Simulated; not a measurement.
# Sr2V2O6, r2SCAN: a self-consistent calculation at fixed positions

Program: an electronic-structure code (development build), plane waves with its own PAW datasets. The cell matches entry 1512117 of the Crystallography Open Database, at 1.002 times its volume per atom.

## Input

Lengths are in Å, energies in eV and positions fractional. Keys for the starting density, mixing and convergence are left out.

```yaml
crystal:
  lattice:
    - [3.84390442, 3.84390442, 0.0]
    - [3.84390442, -3.84390442, 0.0]
    - [0.0, 0.0, 3.84390442]
  atoms:
    - { symbol: Sr, position: [0.0, 0.5, 0.5] }
    - { symbol: Sr, position: [0.5, 0.0, 0.5] }
    - { symbol: V, position: [0.0, 0.0, 0.0], spin: 2.0 }
    - { symbol: V, position: [0.5, 0.5, 0.0], spin: 2.0 }
    - { symbol: O, position: [0.25, 0.25, 0.0] }
    - { symbol: O, position: [0.75, 0.75, 0.0] }
    - { symbol: O, position: [0.25, 0.75, 0.0] }
    - { symbol: O, position: [0.75, 0.25, 0.0] }
    - { symbol: O, position: [0.0, 0.0, 0.5] }
    - { symbol: O, position: [0.5, 0.5, 0.5] }
kpoints:
  mp_grid: { grid: [4, 4, 5], shift: [0.5, 0.5, 0.0] }
magnetization:
  spin_polarized: true
scf:
  occupations: { method: fermi_dirac, width: 0.0419 }
hamiltonian:
  pseudopotentials: { kind: paw }
  xc: r2scan
basis:
  ecutwfc: 500
```

## Result

- Free energy: -16370.6758 eV per cell, -1637.0676 eV per atom (its zero depends on the PAW datasets)
- Energy extrapolated to zero smearing: -16370.6699 eV per cell
- Valence electrons: 82
- k-points at the start of the run: 9
- Spin: collinear
- Total spin moment of the cell: about 2.0 μB

Electrons near each atom are the smooth valence density's integral over a sphere (radii in Å: Sr 1.40, V 1.40, O 0.95). The spheres may overlap, only waves up to 11 Å⁻¹ are summed, and the values aren't ionic charges. The spin moments are the program's own, from other spheres that don't overlap.

| Atom | Electrons | Spin moment, μB |
|---|---|---|
| Sr 1 | 8.07 | 0.00 |
| Sr 2 | 8.07 | 0.00 |
| V 3 | 13.45 | 0.82 |
| V 4 | 13.45 | 0.82 |
| O 5 | 5.78 | -0.02 |
| O 6 | 5.78 | -0.02 |
| O 7 | 5.78 | -0.02 |
| O 8 | 5.78 | -0.02 |
| O 9 | 5.78 | -0.03 |
| O 10 | 5.78 | -0.03 |

Long-wave Fourier components of the smooth valence density, as its integral over the cell times exp(-iG·r), in electrons:

| h k l | d, Å | Re | Im |
|---|---|---|---|
| 1 1 0 | 3.844 | 17.2 | 0.00 |
| 1 -1 0 | 3.844 | 17.2 | 0.00 |
| 0 0 1 | 3.844 | 17.3 | 0.00 |
| 0 2 0 | 2.718 | 14.9 | 0.00 |
| 1 1 1 | 2.718 | 14.9 | 0.00 |
| 1 1 -1 | 2.718 | 14.9 | 0.00 |
| 1 -1 1 | 2.718 | 14.9 | 0.00 |
| 1 -1 -1 | 2.718 | 14.9 | 0.00 |
| 2 0 0 | 2.718 | 14.9 | 0.00 |
| 0 2 1 | 2.219 | -14.1 | 0.00 |
| 0 2 -1 | 2.219 | -14.1 | 0.00 |
| 2 0 1 | 2.219 | -14.1 | 0.00 |
| 2 0 -1 | 2.219 | -14.1 | 0.00 |
| 2 2 0 | 1.922 | 32.1 | 0.00 |

This state isn't known to be the ground state.
